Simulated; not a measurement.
# CaN2C, r2SCAN: a self-consistent calculation at fixed positions

Program: an electronic-structure code (development build), plane waves with its own PAW datasets. The cell is a known structure type with other elements put in, at an estimated volume. It was generated, and needn't be a real material.

## Input

Lengths are in Å, energies in eV and positions fractional. Keys for the starting density, mixing and convergence are left out.

```yaml
crystal:
  lattice:
    - [1.92254, 3.329935, 0.0]
    - [-1.92254, 3.329935, 0.0]
    - [-1.92254, 1.109975, 4.847799]
  atoms:
    - { symbol: Ca, position: [0.5, 0.0, 0.5001] }
    - { symbol: "N", position: [0.082, 0.836, 0.246] }
    - { symbol: "N", position: [0.918, 0.164, 0.754] }
    - { symbol: C, position: [0.0, 0.0, 0.0] }
kpoints:
  mp_grid: { grid: [6, 6, 4], shift: [0.0, 0.5, 0.0] }
magnetization:
  spin_polarized: false
scf:
  occupations: { method: cold, width: 0.0628 }
  lower_state_search: "off"
hamiltonian:
  pseudopotentials: { kind: paw }
  xc: r2scan
basis:
  ecutwfc: 500
```

## Result

- Free energy: -2846.8516 eV per cell, -711.7129 eV per atom (its zero depends on the PAW datasets)
- Energy extrapolated to zero smearing: -2846.8516 eV per cell
- Valence electrons: 24
- k-points at the start of the run: 45
- Spin: not polarised

Electrons near each atom are the smooth valence density's integral over a sphere (radii in Å: Ca 1.40, N 1.02, C 1.06). The spheres may overlap, only waves up to 11 Å⁻¹ are summed, and the values aren't ionic charges.

| Atom | Electrons |
|---|---|
| Ca 1 | 8.39 |
| N 2 | 5.44 |
| N 3 | 5.44 |
| C 4 | 5.51 |

Long-wave Fourier components of the smooth valence density, as its integral over the cell times exp(-iG·r), in electrons:

| h k l | d, Å | Re | Im |
|---|---|---|---|
| 0 0 1 | 4.848 | -4.37 | 0.00 |
| 0 1 1 | 3.246 | 2.88 | 0.00 |
| 1 0 0 | 3.246 | 2.88 | 0.00 |
| 1 1 0 | 3.246 | 2.88 | 0.00 |
| 0 1 0 | 3.028 | 11.4 | 0.00 |
| 1 1 1 | 3.028 | 11.4 | 0.00 |
| 1 0 -1 | 3.028 | 11.4 | 0.00 |
| 1 0 1 | 2.456 | 3.60 | 0.00 |
| 1 1 -1 | 2.456 | 3.60 | 0.00 |
| 0 1 2 | 2.456 | 3.60 | -0.01 |
| 0 0 2 | 2.424 | 0.50 | -0.01 |
| 0 1 -1 | 2.191 | -6.93 | 0.00 |
| 1 0 -2 | 2.191 | -6.93 | -0.01 |
| 1 1 2 | 2.191 | -6.93 | 0.01 |

This state isn't known to be the ground state.
